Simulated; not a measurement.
# F6PdZn, a composed functional: a self-consistent calculation at fixed positions

Program: an electronic-structure code (development build), plane waves with its own PAW datasets. The cell is a slab in vacuum. It was generated, and needn't be a real material.

## Input

Lengths are in Å, energies in eV and positions fractional. Keys for the starting density, mixing and convergence are left out.

```yaml
crystal:
  lattice:
    - [5.048436, 0.0, 0.0]
    - [-2.531904, 5.01426, 0.0]
    - [0.0, 0.0, 20.90365269]
  atoms:
    - { symbol: F, position: [0.737722, 0.687359, 0.46478209] }
    - { symbol: F, position: [0.60408, 0.526275, 0.5933725] }
    - { symbol: F, position: [0.153281, 0.622716, 0.53726715] }
    - { symbol: F, position: [0.661519, 0.078317, 0.56053107] }
    - { symbol: F, position: [0.827295, 0.192018, 0.4290349] }
    - { symbol: F, position: [0.291111, 0.107017, 0.47658103] }
    - { symbol: Pd, position: [0.984386, 0.993939, 0.4066275], spin: 1.0 }
    - { symbol: Zn, position: [0.681731, 0.341667, 0.50905197] }
kpoints:
  mp_grid: { grid: [4, 4, 1], shift: [0.0, 0.0, 0.0] }
magnetization:
  spin_polarized: true
scf:
  occupations: { method: gaussian, width: 0.0108 }
hamiltonian:
  pseudopotentials: { kind: paw }
  xc: { exchange: r2scan, correlation: pbesol }
efield:
  axis: 3
  dipole_correction: true
  amplitude: -0.299
basis:
  ecutwfc: 500
```

## Result

- Free energy: -15180.9484 eV per cell, -1897.6185 eV per atom (its zero depends on the PAW datasets)
- Energy extrapolated to zero smearing: -15180.9484 eV per cell
- Valence electrons: 72
- k-points at the start of the run: 10
- Spin: collinear
- Total spin moment of the cell: about 0.0 μB

Electrons near each atom are the smooth valence density's integral over a sphere (radii in Å: F 0.96, Pd 1.40, Zn 1.40). The spheres may overlap, only waves up to 11 Å⁻¹ are summed, and the values aren't ionic charges. The spin moments are the program's own, from other spheres that don't overlap.

| Atom | Electrons | Spin moment, μB |
|---|---|---|
| F 1 | 6.71 | 0.12 |
| F 2 | 6.38 | -0.74 |
| F 3 | 6.44 | -0.63 |
| F 4 | 6.63 | -0.28 |
| F 5 | 6.91 | 0.13 |
| F 6 | 6.73 | 0.13 |
| Pd 7 | 17.69 | 0.86 |
| Zn 8 | 11.62 | -0.10 |

Long-wave Fourier components of the smooth valence density, as its integral over the cell times exp(-iG·r), in electrons:

| h k l | d, Å | Re | Im |
|---|---|---|---|
| 0 0 1 | 20.904 | -65.7 | -6.43 |
| 0 0 2 | 10.452 | 49.1 | 10.4 |
| 0 0 3 | 6.968 | -27.4 | -10.6 |
| 0 0 4 | 5.226 | 7.24 | 7.36 |
| 0 1 0 | 5.014 | 9.19 | -9.50 |
| 0 1 1 | 4.876 | -8.78 | -2.91 |
| 0 1 -1 | 4.876 | -5.59 | 21.1 |
| 0 1 2 | 4.521 | 4.65 | 11.8 |
| 0 1 -2 | 4.521 | -0.75 | -27.7 |
| 1 -1 0 | 4.512 | 7.38 | -8.95 |
| 1 0 0 | 4.506 | 6.38 | 20.1 |
| 1 -1 1 | 4.410 | -2.95 | 0.66 |
| 1 -1 -1 | 4.410 | -6.67 | 17.6 |
| 1 0 1 | 4.405 | -4.32 | -30.3 |

This state isn't known to be the ground state.
